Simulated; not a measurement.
# As2Sc2Be2, a composed functional: a self-consistent calculation at fixed positions

Program: an electronic-structure code (development build), plane waves with its own PAW datasets. The cell is a known structure type with other elements put in, at an estimated volume. It was generated, and needn't be a real material.

## Input

Lengths are in Å, energies in eV and positions fractional. Keys for the starting density, mixing and convergence are left out.

```yaml
crystal:
  lattice:
    - [3.98085, 0.0, 0.0]
    - [0.0, 3.98085, 0.0]
    - [0.0, 0.0, 6.603602]
  atoms:
    - { symbol: As, position: [0.0, 0.5, 0.7783] }
    - { symbol: As, position: [0.5, 0.0, 0.2217] }
    - { symbol: Sc, position: [0.0, 0.5, 0.353] }
    - { symbol: Sc, position: [0.5, 0.0, 0.647] }
    - { symbol: Be, position: [0.0, 0.0, 0.0] }
    - { symbol: Be, position: [0.5, 0.5, 0.0] }
kpoints:
  mp_grid: { grid: [5, 5, 3], shift: [0.0, 0.0, 0.0] }
magnetization:
  spin_polarized: false
scf:
  occupations: { method: fermi_dirac }
  lower_state_search: "off"
hamiltonian:
  pseudopotentials: { kind: paw }
  xc: { exchange: r2scan, correlation: pbesol }
basis:
  ecutwfc: 500
```

## Result

- Free energy: -14218.9869 eV per cell, -2369.8312 eV per atom (its zero depends on the PAW datasets)
- Energy extrapolated to zero smearing: -14218.9440 eV per cell
- Valence electrons: 56
- k-points at the start of the run: 12
- Spin: not polarised

Electrons near each atom are the smooth valence density's integral over a sphere (radii in Å: As 1.40, Sc 1.40, Be 1.31). The spheres may overlap, only waves up to 11 Å⁻¹ are summed, and the values aren't ionic charges.

| Atom | Electrons |
|---|---|
| As 1 | 14.26 |
| As 2 | 14.26 |
| Sc 3 | 9.43 |
| Sc 4 | 9.43 |
| Be 5 | 1.72 |
| Be 6 | 1.72 |

Long-wave Fourier components of the smooth valence density, as its integral over the cell times exp(-iG·r), in electrons:

| h k l | d, Å | Re | Im |
|---|---|---|---|
| 0 0 1 | 6.604 | -3.74 | 0.00 |
| 0 1 1 | 3.409 | 0.00 | -10.4 |
| 0 1 -1 | 3.409 | 0.00 | 10.4 |
| 1 0 1 | 3.409 | 0.00 | 10.4 |
| 1 0 -1 | 3.409 | 0.00 | -10.4 |
| 0 0 2 | 3.302 | -22.3 | 0.00 |
| 1 1 0 | 2.815 | -30.3 | 0.00 |
| 1 -1 0 | 2.815 | -30.3 | 0.00 |
| 1 1 1 | 2.589 | 3.94 | 0.00 |
| 1 1 -1 | 2.589 | 3.94 | 0.00 |
| 1 -1 1 | 2.589 | 3.94 | 0.00 |
| 1 -1 -1 | 2.589 | 3.94 | 0.00 |
| 0 1 2 | 2.541 | 0.00 | -16.6 |
| 0 1 -2 | 2.541 | 0.00 | 16.6 |

This state isn't known to be the ground state.
